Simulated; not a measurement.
# O6Se2Ag6N2, r2SCAN: a self-consistent calculation at fixed positions

Program: an electronic-structure code (development build), plane waves with its own PAW datasets. The cell is strained, with displaced atoms. It was generated, and needn't be a real material.

## Input

Lengths are in Å, energies in eV and positions fractional. Keys for the starting density, mixing and convergence are left out.

```yaml
crystal:
  lattice:
    - [4.314214, 2.475035, 3.853243]
    - [-4.270688, 2.382088, 3.864557]
    - [-0.058731, -4.893884, 3.882589]
  atoms:
    - { symbol: O, position: [0.162733, 0.140536, 0.848304] }
    - { symbol: O, position: [0.8507, 0.200111, 0.139946] }
    - { symbol: O, position: [0.139826, 0.846644, 0.183399] }
    - { symbol: O, position: [0.361369, 0.624535, 0.684385] }
    - { symbol: O, position: [0.639078, 0.692431, 0.347256] }
    - { symbol: O, position: [0.680424, 0.339086, 0.655694] }
    - { symbol: Se, position: [0.995529, 0.013567, 0.023463] }
    - { symbol: Se, position: [0.507939, 0.511999, 0.497599] }
    - { symbol: Ag, position: [0.000364, 0.826398, 0.526801] }
    - { symbol: Ag, position: [0.499664, 0.974026, 0.832961] }
    - { symbol: Ag, position: [0.830259, 0.5031, 0.989267] }
    - { symbol: Ag, position: [0.008319, 0.332145, 0.492597] }
    - { symbol: Ag, position: [0.317327, 0.485342, 0.038093] }
    - { symbol: Ag, position: [0.49038, 0.012701, 0.326706] }
    - { symbol: "N", position: [0.866962, 0.865996, 0.867221] }
    - { symbol: "N", position: [0.348526, 0.339798, 0.375427] }
kpoints:
  mp_grid: { grid: [3, 3, 3], shift: [0.5, 0.5, 0.5] }
magnetization:
  spin_polarized: false
scf:
  occupations: { method: fermi_dirac }
  lower_state_search: "off"
hamiltonian:
  pseudopotentials: { kind: paw }
  xc: r2scan
basis:
  ecutwfc: 500
```

## Result

- Free energy: -60745.6073 eV per cell, -3796.6005 eV per atom (its zero depends on the PAW datasets)
- Energy extrapolated to zero smearing: -60745.6066 eV per cell
- Valence electrons: 192
- k-points at the start of the run: 14
- Spin: not polarised

Electrons near each atom are the smooth valence density's integral over a sphere (radii in Å: O 0.95, Se 1.40, Ag 1.40, N 1.02). The spheres may overlap, only waves up to 11 Å⁻¹ are summed, and the values aren't ionic charges.

| Atom | Electrons |
|---|---|
| O 1 | 5.80 |
| O 2 | 5.86 |
| O 3 | 5.79 |
| O 4 | 5.83 |
| O 5 | 5.82 |
| O 6 | 5.67 |
| Se 7 | 18.19 |
| Se 8 | 17.68 |
| Ag 9 | 17.90 |
| Ag 10 | 17.85 |
| Ag 11 | 18.03 |
| Ag 12 | 17.95 |
| Ag 13 | 17.92 |
| Ag 14 | 17.98 |
| N 15 | 5.01 |
| N 16 | 4.92 |

Long-wave Fourier components of the smooth valence density, as its integral over the cell times exp(-iG·r), in electrons:

| h k l | d, Å | Re | Im |
|---|---|---|---|
| 1 0 0 | 6.269 | 1.94 | -1.35 |
| 0 0 1 | 6.209 | 0.54 | -2.83 |
| 0 1 0 | 6.197 | -0.60 | -0.78 |
| 0 1 1 | 4.595 | 3.85 | -1.86 |
| 1 0 1 | 4.552 | 4.91 | 1.47 |
| 1 1 0 | 4.532 | 5.01 | -5.35 |
| 1 -1 0 | 4.292 | 6.18 | 2.66 |
| 1 0 -1 | 4.283 | 11.9 | -0.45 |
| 0 1 -1 | 4.204 | 11.3 | -2.54 |
| 1 1 1 | 3.867 | 2.35 | -0.71 |
| 1 -1 -1 | 3.564 | -3.48 | 3.08 |
| 1 -1 1 | 3.498 | 1.13 | 0.94 |
| 1 1 -1 | 3.485 | -3.17 | -1.28 |
| 2 0 0 | 3.134 | 47.7 | 19.7 |

This state isn't known to be the ground state.
